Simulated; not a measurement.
# K2S4Fe2, PBE +U: a self-consistent calculation at fixed positions

Program: an electronic-structure code (development build), plane waves with its own PAW datasets. The cell is a known structure type with other elements put in, at an estimated volume. It was generated, and needn't be a real material.

## Input

Lengths are in Å, energies in eV and positions fractional. Keys for the starting density, mixing and convergence are left out.

```yaml
crystal:
  lattice:
    - [1.74243096, 3.01798482, 0.0]
    - [-3.48486193, 4.02398009, 8.10602538]
    - [1.74243096, 1.00599527, 8.10602538]
  atoms:
    - { symbol: K, position: [0.25, 0.25, 0.25], spin: 0.0 }
    - { symbol: K, position: [0.75, 0.75, 0.75], spin: 0.0 }
    - { symbol: S, position: [0.104, 0.632, 0.16], spin: 0.0 }
    - { symbol: S, position: [0.604, 0.132, 0.66], spin: 0.0 }
    - { symbol: S, position: [0.396, 0.868, 0.34], spin: 0.0 }
    - { symbol: S, position: [0.896, 0.368, 0.84], spin: 0.0 }
    - { symbol: Fe, position: [0.0, 0.0, 0.0], spin: 4.0 }
    - { symbol: Fe, position: [0.5, 0.5, 0.5], spin: 4.0 }
kpoints:
  mp_grid: { grid: [5, 3, 4], shift: [0.5, 0.0, 0.5] }
magnetization:
  spin_polarized: true
scf:
  occupations: { method: fermi_dirac }
hamiltonian:
  pseudopotentials: { kind: paw }
  xc: pbe
  hubbard:
    projectors: atomic
    sites: [{ species: Fe, l: d, u_eff: 6.02 }]
    double_counting: amf
basis:
  ecutwfc: 420
```

## Result

- Free energy: -15653.6908 eV per cell, -1956.7114 eV per atom (its zero depends on the PAW datasets)
- Energy extrapolated to zero smearing: -15653.6366 eV per cell
- Valence electrons: 74
- k-points at the start of the run: 30
- Spin: collinear
- Total spin moment of the cell: about 1.7 μB

Electrons near each atom are the smooth valence density's integral over a sphere (radii in Å: K 1.40, S 1.32, Fe 1.40). The spheres may overlap, only waves up to 11 Å⁻¹ are summed, and the values aren't ionic charges. The spin moments are the program's own, from other spheres that don't overlap.

| Atom | Electrons | Spin moment, μB |
|---|---|---|
| K 1 | 7.89 | -0.01 |
| K 2 | 7.89 | -0.01 |
| S 3 | 5.24 | 0.23 |
| S 4 | 5.24 | 0.23 |
| S 5 | 5.24 | 0.23 |
| S 6 | 5.24 | 0.23 |
| Fe 7 | 14.90 | 0.21 |
| Fe 8 | 14.90 | 0.21 |

Long-wave Fourier components of the smooth valence density, as the integral over the cell of the density times exp(-iG·r), in electrons:

| h k l | d, Å | Re | Im |
|---|---|---|---|
| 0 1 1 | 8.106 | 19.7 | 0.00 |
| 0 2 2 | 4.053 | 24.5 | 0.00 |
| 1 0 1 | 2.995 | 11.4 | 0.00 |
| 1 1 0 | 2.995 | 11.4 | 0.00 |
| 0 2 0 | 2.995 | 11.4 | 0.00 |
| 1 2 1 | 2.929 | 22.0 | 0.00 |
| 1 -1 0 | 2.929 | 22.1 | 0.00 |
| 0 1 -1 | 2.929 | 22.2 | 0.00 |
| 1 0 -1 | 2.703 | 38.4 | 0.00 |
| 1 1 2 | 2.703 | 38.4 | 0.00 |
| 0 3 1 | 2.703 | 38.3 | 0.00 |
| 0 3 3 | 2.702 | 6.28 | 0.00 |
| 1 -2 -1 | 2.564 | 8.73 | 0.00 |
| 1 3 2 | 2.564 | 8.62 | 0.00 |

This state isn't known to be the ground state.
